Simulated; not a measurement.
# I4MnGa2, PBEsol +U: a self-consistent calculation at fixed positions

Program: an electronic-structure code (development build), plane waves with its own PAW datasets. The cell is a known structure type with other elements put in, then strained and with its atoms displaced. It was generated, and needn't be a real material.

## Input

Lengths are in Å, energies in eV and positions fractional. Keys for the starting density, mixing and convergence are left out.

```yaml
crystal:
  lattice:
    - [0.052107, 6.574128, 0.053538]
    - [6.547905, 0.052107, 0.022308]
    - [3.278861, 3.262371, -6.215406]
  atoms:
    - { symbol: I, position: [0.34405, 0.364944, 0.77202] }
    - { symbol: I, position: [0.634164, 0.143036, 0.24646] }
    - { symbol: I, position: [0.850142, 0.870239, 0.763062] }
    - { symbol: I, position: [0.09418, 0.605977, 0.243039] }
    - { symbol: Mn, position: [0.240925, 0.729919, 0.507935] }
    - { symbol: Ga, position: [0.743231, 0.25216, 0.523548] }
    - { symbol: Ga, position: [0.005916, 0.013767, 0.980789] }
kpoints:
  mp_grid: { grid: [3, 3, 3], shift: [0.5, 0.5, 0.0] }
magnetization:
  spin_polarized: false
scf:
  occupations: { method: fermi_dirac }
  lower_state_search: "off"
hamiltonian:
  pseudopotentials: { kind: paw }
  xc: pbesol
  hubbard:
    projectors: all-electron-ortho-atomic
    sites: [{ species: Mn, l: d, u_eff: 3.32 }]
basis:
  ecutwfc: 420
```

## Result

- Free energy: -41079.0173 eV per cell, -5868.4310 eV per atom (its zero depends on the PAW datasets)
- Energy extrapolated to zero smearing: -41078.9601 eV per cell
- Valence electrons: 109
- k-points at the start of the run: 14
- Spin: not polarised

Electrons near each atom are the smooth valence density's integral over a sphere (radii in Å: I 1.40, Mn 1.40, Ga 1.40). The spheres may overlap, only waves up to 11 Å⁻¹ are summed, and the values aren't ionic charges.

| Atom | Electrons |
|---|---|
| I 1 | 15.14 |
| I 2 | 15.06 |
| I 3 | 15.11 |
| I 4 | 15.10 |
| Mn 5 | 13.92 |
| Ga 6 | 11.89 |
| Ga 7 | 11.89 |

Eigenvalues of the Hubbard occupation matrices (for one spin):

- Mn 5 3d: 0.04 0.05 0.95 0.96 0.97

Long-wave Fourier components of the smooth valence density, as its integral over the cell times exp(-iG·r), in electrons:

| h k l | d, Å | Re | Im |
|---|---|---|---|
| 0 0 1 | 6.253 | -9.25 | 3.64 |
| 1 0 0 | 5.857 | 14.6 | 0.19 |
| 0 1 0 | 5.816 | 7.51 | -1.96 |
| 0 1 1 | 5.785 | 11.3 | 0.70 |
| 1 0 1 | 5.780 | 13.0 | 0.21 |
| 1 1 1 | 4.676 | -13.1 | -0.74 |
| 1 -1 0 | 4.602 | -12.7 | 2.49 |
| 1 1 0 | 3.774 | 24.6 | 47.9 |
| 1 -1 -1 | 3.718 | 37.8 | -45.6 |
| 1 1 2 | 3.716 | 34.3 | -47.0 |
| 1 -1 1 | 3.695 | 28.5 | 46.5 |
| 1 0 -1 | 3.546 | 7.74 | 0.93 |
| 0 1 -1 | 3.527 | 11.3 | -6.00 |
| 0 1 2 | 3.506 | 8.93 | 5.12 |

This state isn't known to be the ground state.
